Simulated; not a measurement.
# Cm2As2, LDA: a self-consistent calculation at fixed positions

Program: an electronic-structure code (development build), plane waves with its own PAW datasets. The cell is strained, with displaced atoms. It was generated, and needn't be a real material.

## Input

Lengths are in Å, energies in eV and positions fractional. Keys for the starting density, mixing and convergence are left out.

```yaml
crystal:
  lattice:
    - [-2.960107, 0.002675, 2.972549]
    - [2.95167, -0.001554, 2.964113]
    - [-0.004229, 5.90362, 0.001121]
  atoms:
    - { symbol: Cm, position: [0.078005, 0.006536, 0.465909], spin: 7, spin_axis: [1.0, 0.0, 0.0] }
    - { symbol: Cm, position: [0.566323, 0.487067, 0.982143], spin: 7, spin_axis: [1.0, 0.0, 0.0] }
    - { symbol: As, position: [0.954084, 0.031907, 0.019595] }
    - { symbol: As, position: [0.496074, 0.480596, 0.525973] }
kpoints:
  mp_grid: { grid: [4, 4, 3], shift: [0.0, 0.5, 0.5] }
magnetization:
  noncollinear: true
  spin_orbit: false
  spin_spiral: { q: [0.0, 0.0, 0.0] }
scf:
  occupations: { method: gaussian, width: 0.0119 }
hamiltonian:
  pseudopotentials: { kind: paw }
  xc: lda
basis:
  ecutwfc: 420
```

## Result

- Free energy: -41114.5754 eV per cell, -10278.6438 eV per atom (its zero depends on the PAW datasets)
- Energy extrapolated to zero smearing: -41114.5754 eV per cell
- Valence electrons: 66
- k-points at the start of the run: 24
- Spin: spinor wavefunctions

Electrons near each atom are the smooth valence density's integral over a sphere (radii in Å: Cm 1.40, As 1.40). The spheres may overlap, only waves up to 11 Å⁻¹ are summed, and the values aren't ionic charges. The spin moments are the program's own, under a smooth weight round each atom that overlaps its neighbours', so an atom can show some of a neighbour's spin and they needn't add up to the total. Each is in the spiral's frame at its atom.

| Atom | Electrons | Spin moment (x, y, z), μB |
|---|---|---|
| Cm 1 | 15.42 | 6.10, 0.00, 0.00 |
| Cm 2 | 15.49 | 6.08, 0.00, 0.00 |
| As 3 | 14.41 | 0.04, 0.00, 0.00 |
| As 4 | 14.32 | 0.02, 0.00, 0.00 |

Long-wave Fourier components of the smooth valence density, as its integral over the cell times exp(-iG·r), in electrons:

| h k l | d, Å | Re | Im |
|---|---|---|---|
| 0 0 1 | 5.904 | 0.33 | -0.96 |
| 1 0 0 | 4.195 | -0.92 | 2.35 |
| 0 1 0 | 4.183 | -0.14 | -5.46 |
| 1 0 1 | 3.422 | 1.06 | 6.50 |
| 1 0 -1 | 3.417 | 3.34 | 19.0 |
| 0 1 -1 | 3.414 | 0.29 | 5.32 |
| 0 1 1 | 3.412 | 0.20 | -7.91 |
| 1 1 0 | 2.968 | 37.1 | -5.49 |
| 1 -1 0 | 2.956 | 35.5 | -4.77 |
| 0 0 2 | 2.952 | 36.9 | 0.27 |
| 1 1 1 | 2.652 | 0.27 | 0.53 |
| 1 1 -1 | 2.652 | 1.67 | 1.16 |
| 1 -1 1 | 2.645 | -0.74 | 4.49 |
| 1 -1 -1 | 2.642 | -1.44 | 5.08 |

A later search on this cell and these settings reached a state 3.2 meV per atom lower, so the state above isn't the ground state. An open f shell has many self-consistent states, and a run often ends in a higher one.
